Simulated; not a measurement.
# BrSmBi2O4, r2SCAN: a self-consistent calculation at fixed positions

Program: an electronic-structure code (development build), plane waves with its own PAW datasets. The cell is disordered. It was generated, and needn't be a real material.

## Input

Lengths are in Å, energies in eV and positions fractional. Keys for the starting density, mixing and convergence are left out.

```yaml
crystal:
  lattice:
    - [5.49358, 0.12834, -0.444929]
    - [0.514888, 4.738865, 0.167327]
    - [-0.182433, -0.289621, 6.048553]
  atoms:
    - { symbol: Br, position: [0.281794, 0.113907, 0.517705] }
    - { symbol: Sm, position: [0.670306, 0.507876, 0.372516] }
    - { symbol: Bi, position: [0.647302, 0.864377, 0.883146] }
    - { symbol: Bi, position: [0.155737, 0.638136, 0.745447] }
    - { symbol: O, position: [0.193778, 0.461661, 0.138863] }
    - { symbol: O, position: [0.233316, 0.137355, 0.933764] }
    - { symbol: O, position: [0.889852, 0.261613, 0.81475] }
    - { symbol: O, position: [0.196982, 0.871481, 0.186649] }
kpoints:
  mp_grid: { grid: [4, 4, 3], shift: [0.5, 0.0, 0.0] }
magnetization:
  spin_polarized: false
scf:
  occupations: { method: fermi_dirac }
  lower_state_search: standard
hamiltonian:
  pseudopotentials: { kind: paw }
  xc: r2scan
basis:
  ecutwfc: 500
```

## Result

- Free energy: -38130.6937 eV per cell, -4766.3367 eV per atom (its zero depends on the PAW datasets)
- Energy extrapolated to zero smearing: -38130.5740 eV per cell
- Valence electrons: 77
- k-points at the start of the run: 24
- Spin: not polarised

Electrons near each atom are the smooth valence density's integral over a sphere (radii in Å: Br 1.40, Sm 1.40, Bi 1.40, O 0.95). The spheres may overlap, only waves up to 11 Å⁻¹ are summed, and the values aren't ionic charges.

| Atom | Electrons |
|---|---|
| Br 1 | 6.15 |
| Sm 2 | 13.53 |
| Bi 3 | 12.73 |
| Bi 4 | 12.68 |
| O 5 | 5.35 |
| O 6 | 5.38 |
| O 7 | 5.44 |
| O 8 | 5.33 |

Long-wave Fourier components of the smooth valence density, as its integral over the cell times exp(-iG·r), in electrons:

| h k l | d, Å | Re | Im |
|---|---|---|---|
| 0 0 1 | 6.020 | 7.37 | 9.88 |
| 1 0 0 | 5.434 | 0.91 | -6.77 |
| 0 1 0 | 4.731 | -6.49 | 7.48 |
| 1 0 -1 | 4.276 | 2.49 | -10.7 |
| 1 0 1 | 3.829 | 4.34 | 1.41 |
| 1 1 0 | 3.816 | -4.45 | -7.57 |
| 0 1 -1 | 3.722 | 13.1 | -4.66 |
| 0 1 1 | 3.717 | 7.19 | 9.81 |
| 1 -1 0 | 3.363 | -2.21 | -0.32 |
| 1 1 -1 | 3.345 | -0.05 | 12.7 |
| 1 1 1 | 3.114 | -16.1 | -1.97 |
| 1 -1 -1 | 3.024 | 11.1 | 22.9 |
| 0 0 2 | 3.010 | -8.64 | 14.1 |
| 1 -1 1 | 2.855 | -14.6 | 4.35 |

This state isn't known to be the ground state.
